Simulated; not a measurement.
# Sr2H2Br2, r2SCAN: a self-consistent calculation at fixed positions

Program: an electronic-structure code (development build), plane waves with its own PAW datasets. The cell is strained, with displaced atoms. It was generated, and needn't be a real material.

## Input

Lengths are in Å, energies in eV and positions fractional. Keys for the starting density, mixing and convergence are left out.

```yaml
crystal:
  lattice:
    - [4.315909, 0.056421, 0.038254]
    - [0.056421, 4.221832, -0.002035]
    - [0.065556, -0.003487, 7.379233]
  atoms:
    - { symbol: Sr, position: [0.93458, 0.563754, 0.1786] }
    - { symbol: Sr, position: [0.473858, 0.944602, 0.83441] }
    - { symbol: H, position: [0.04462, 0.972895, 0.042625] }
    - { symbol: H, position: [0.486194, 0.486947, 0.001034] }
    - { symbol: Br, position: [0.929495, 0.511384, 0.71383] }
    - { symbol: Br, position: [0.457517, 0.967099, 0.30979] }
kpoints:
  mp_grid: { grid: [4, 4, 3], shift: [0.0, 0.0, 0.0] }
magnetization:
  spin_polarized: false
scf:
  occupations: { method: cold, width: 0.0277 }
  lower_state_search: "off"
hamiltonian:
  pseudopotentials: { kind: paw }
  xc: r2scan
basis:
  ecutwfc: 500
```

## Result

- Free energy: -12736.1904 eV per cell, -2122.6984 eV per atom (its zero depends on the PAW datasets)
- Energy extrapolated to zero smearing: -12736.1904 eV per cell
- Valence electrons: 36
- k-points at the start of the run: 26
- Spin: not polarised

Electrons near each atom are the smooth valence density's integral over a sphere (radii in Å: Sr 1.40, H 0.66, Br 1.40). The spheres may overlap, only waves up to 11 Å⁻¹ are summed, and the values aren't ionic charges.

| Atom | Electrons |
|---|---|
| Sr 1 | 8.09 |
| Sr 2 | 8.04 |
| H 3 | 0.70 |
| H 4 | 0.68 |
| Br 5 | 6.19 |
| Br 6 | 6.19 |

Long-wave Fourier components of the smooth valence density, as the integral over the cell of the density times exp(-iG·r), in electrons:

| h k l | d, Å | Re | Im |
|---|---|---|---|
| 0 0 1 | 7.378 | 6.37 | -0.37 |
| 1 0 0 | 4.314 | -0.77 | 1.96 |
| 0 1 0 | 4.221 | 0.01 | 6.05 |
| 1 0 1 | 3.753 | 0.12 | -2.53 |
| 1 0 -1 | 3.696 | -0.17 | 2.87 |
| 0 0 2 | 3.689 | -11.0 | 1.00 |
| 0 1 -1 | 3.666 | -1.00 | 0.02 |
| 0 1 1 | 3.662 | 0.70 | 3.28 |
| 1 1 0 | 3.058 | -12.6 | -4.77 |
| 1 -1 0 | 2.978 | -11.4 | -4.40 |
| 1 1 1 | 2.837 | 0.76 | -0.20 |
| 1 0 2 | 2.829 | 2.05 | -11.5 |
| 1 1 -1 | 2.813 | -2.35 | -0.63 |
| 1 0 -2 | 2.780 | -3.50 | 8.18 |

This state isn't known to be the ground state.
